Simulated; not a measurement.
# As3Zn3Li3, a composed functional: a self-consistent calculation at fixed positions

Program: an electronic-structure code (development build), plane waves with its own PAW datasets. The cell is a known structure type with other elements put in, at an estimated volume, with no exact symmetry. It was generated, and needn't be a real material.

## Input

Lengths are in Å, energies in eV and positions fractional. Keys for the starting density, mixing and convergence are left out.

```yaml
crystal:
  lattice:
    - [2.17325728, 3.70579814, -0.04640713]
    - [-2.16653894, 3.70191914, -0.00921012]
    - [-0.08143993, -0.0703043, 9.19994513]
  atoms:
    - { symbol: As, position: [0.0559, 0.96121, 0.011266] }
    - { symbol: Zn, position: [0.961845, 0.093209, 0.32079] }
    - { symbol: Zn, position: [0.928055, 0.966688, 0.721522] }
    - { symbol: Li, position: [0.300381, 0.359947, 0.513319] }
    - { symbol: Zn, position: [0.671285, 0.605127, 0.987506] }
    - { symbol: Li, position: [0.372187, 0.351307, 0.189667] }
    - { symbol: Li, position: [0.378271, 0.339051, 0.845255] }
    - { symbol: As, position: [0.629692, 0.710095, 0.359485] }
    - { symbol: As, position: [0.688925, 0.638735, 0.649138] }
kpoints:
  mp_grid: { grid: [5, 5, 2], shift: [0.0, 0.0, 0.5] }
magnetization:
  spin_polarized: false
scf:
  occupations: { method: fermi_dirac }
  lower_state_search: "off"
hamiltonian:
  pseudopotentials: { kind: paw }
  xc:
    exchange: { pbe: { weight: 1.0, kappa: 0.961, mu: 0.1218 } }
    correlation: lda
basis:
  ecutwfc: 420
```

## Result

- Free energy: -25072.8416 eV per cell, -2785.8713 eV per atom (its zero depends on the PAW datasets)
- Energy extrapolated to zero smearing: -25072.7809 eV per cell
- Valence electrons: 90
- k-points at the start of the run: 25
- Spin: not polarised

Electrons near each atom are the smooth valence density's integral over a sphere (radii in Å: As 1.40, Zn 1.40, Li 1.40). The spheres may overlap, only waves up to 11 Å⁻¹ are summed, and the values aren't ionic charges.

| Atom | Electrons |
|---|---|
| As 1 | 14.20 |
| Zn 2 | 11.38 |
| Zn 3 | 11.46 |
| Li 4 | 2.69 |
| Zn 5 | 11.38 |
| Li 6 | 2.70 |
| Li 7 | 2.79 |
| As 8 | 14.20 |
| As 9 | 14.24 |

Long-wave Fourier components of the smooth valence density, as the integral over the cell of the density times exp(-iG·r), in electrons:

| h k l | d, Å | Re | Im |
|---|---|---|---|
| 0 0 1 | 9.198 | 1.01 | 1.25 |
| 0 0 2 | 4.599 | 0.06 | 4.63 |
| 1 0 0 | 3.747 | 8.14 | 24.8 |
| 0 1 0 | 3.741 | 6.84 | 20.2 |
| 1 1 0 | 3.704 | 12.7 | -21.8 |
| 1 0 -1 | 3.498 | 12.3 | -9.63 |
| 0 1 1 | 3.475 | -0.28 | -4.65 |
| 0 1 -1 | 3.457 | 10.0 | 1.18 |
| 1 1 -1 | 3.454 | 18.9 | 3.34 |
| 1 0 1 | 3.443 | 2.36 | -6.40 |
| 1 1 1 | 3.418 | 5.06 | 0.73 |
| 0 0 3 | 3.066 | 44.5 | -5.33 |
| 1 0 -2 | 2.938 | -3.24 | -3.63 |
| 0 1 2 | 2.913 | -4.81 | 8.62 |

This state isn't known to be the ground state.
